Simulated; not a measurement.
# Cu4Te6Hf2, PBE: a self-consistent calculation at fixed positions

Program: an electronic-structure code (development build), plane waves with its own PAW datasets. The cell is strained, with displaced atoms. It was generated, and needn't be a real material.

## Input

Lengths are in Å, energies in eV and positions fractional. Keys for the starting density, mixing and convergence are left out.

```yaml
crystal:
  lattice:
    - [0.003177, 3.97449, -0.165948]
    - [10.059228, -1.979334, -0.093024]
    - [1.02129, 0.293784, -7.260296]
  atoms:
    - { symbol: Cu, position: [0.96955, 0.890963, 0.161422] }
    - { symbol: Cu, position: [0.066871, 0.089535, 0.813325] }
    - { symbol: Te, position: [0.346298, 0.826758, 0.351735] }
    - { symbol: Te, position: [0.559237, 0.136445, 0.620459] }
    - { symbol: Te, position: [0.152944, 0.481123, 0.784156] }
    - { symbol: Te, position: [0.766343, 0.505078, 0.224966] }
    - { symbol: Cu, position: [0.318428, 0.571843, 0.413847] }
    - { symbol: Cu, position: [0.667076, 0.410841, 0.562529] }
    - { symbol: Te, position: [0.878107, 0.805862, 0.833977] }
    - { symbol: Te, position: [0.035035, 0.149687, 0.187148] }
    - { symbol: Hf, position: [0.326027, 0.696523, 0.070759] }
    - { symbol: Hf, position: [0.663996, 0.321189, 0.945038] }
kpoints:
  mp_grid: { grid: [5, 2, 3], shift: [0.0, 0.5, 0.0] }
magnetization:
  spin_polarized: false
scf:
  occupations: { method: fermi_dirac }
  lower_state_search: "off"
hamiltonian:
  pseudopotentials: { kind: paw }
  xc: pbe
basis:
  ecutwfc: 420
```

## Result

- Free energy: -99824.8033 eV per cell, -8318.7336 eV per atom (its zero depends on the PAW datasets)
- Energy extrapolated to zero smearing: -99824.7631 eV per cell
- Valence electrons: 224
- k-points at the start of the run: 15
- Spin: not polarised

Electrons near each atom are the smooth valence density's integral over a sphere (radii in Å: Cu 1.40, Te 1.40, Hf 1.40). The spheres may overlap, only waves up to 11 Å⁻¹ are summed, and the values aren't ionic charges.

| Atom | Electrons |
|---|---|
| Cu 1 | 18.84 |
| Cu 2 | 18.66 |
| Te 3 | 14.42 |
| Te 4 | 14.24 |
| Te 5 | 14.42 |
| Te 6 | 14.40 |
| Cu 7 | 18.76 |
| Cu 8 | 18.60 |
| Te 9 | 14.26 |
| Te 10 | 14.12 |
| Hf 11 | 24.20 |
| Hf 12 | 24.04 |

Long-wave Fourier components of the smooth valence density, as its integral over the cell times exp(-iG·r), in electrons:

| h k l | d, Å | Re | Im |
|---|---|---|---|
| 0 1 0 | 9.938 | -20.3 | 3.76 |
| 0 0 1 | 7.223 | 27.5 | -5.92 |
| 0 1 1 | 6.334 | 54.1 | 9.18 |
| 0 1 -1 | 5.450 | -24.6 | 4.14 |
| 0 2 0 | 4.969 | 0.02 | 2.78 |
| 0 2 1 | 4.431 | -35.4 | 9.82 |
| 1 -1 0 | 3.896 | -4.57 | -10.2 |
| 1 0 0 | 3.880 | 6.13 | -2.63 |
| 0 2 -1 | 3.823 | -32.4 | 2.95 |
| 0 0 2 | 3.611 | -8.22 | -0.39 |
| 1 0 1 | 3.588 | 13.2 | 4.93 |
| 0 1 2 | 3.579 | -31.8 | -13.9 |
| 1 -1 1 | 3.503 | 24.4 | 2.39 |
| 1 -2 0 | 3.418 | 65.1 | 0.24 |

This state isn't known to be the ground state.
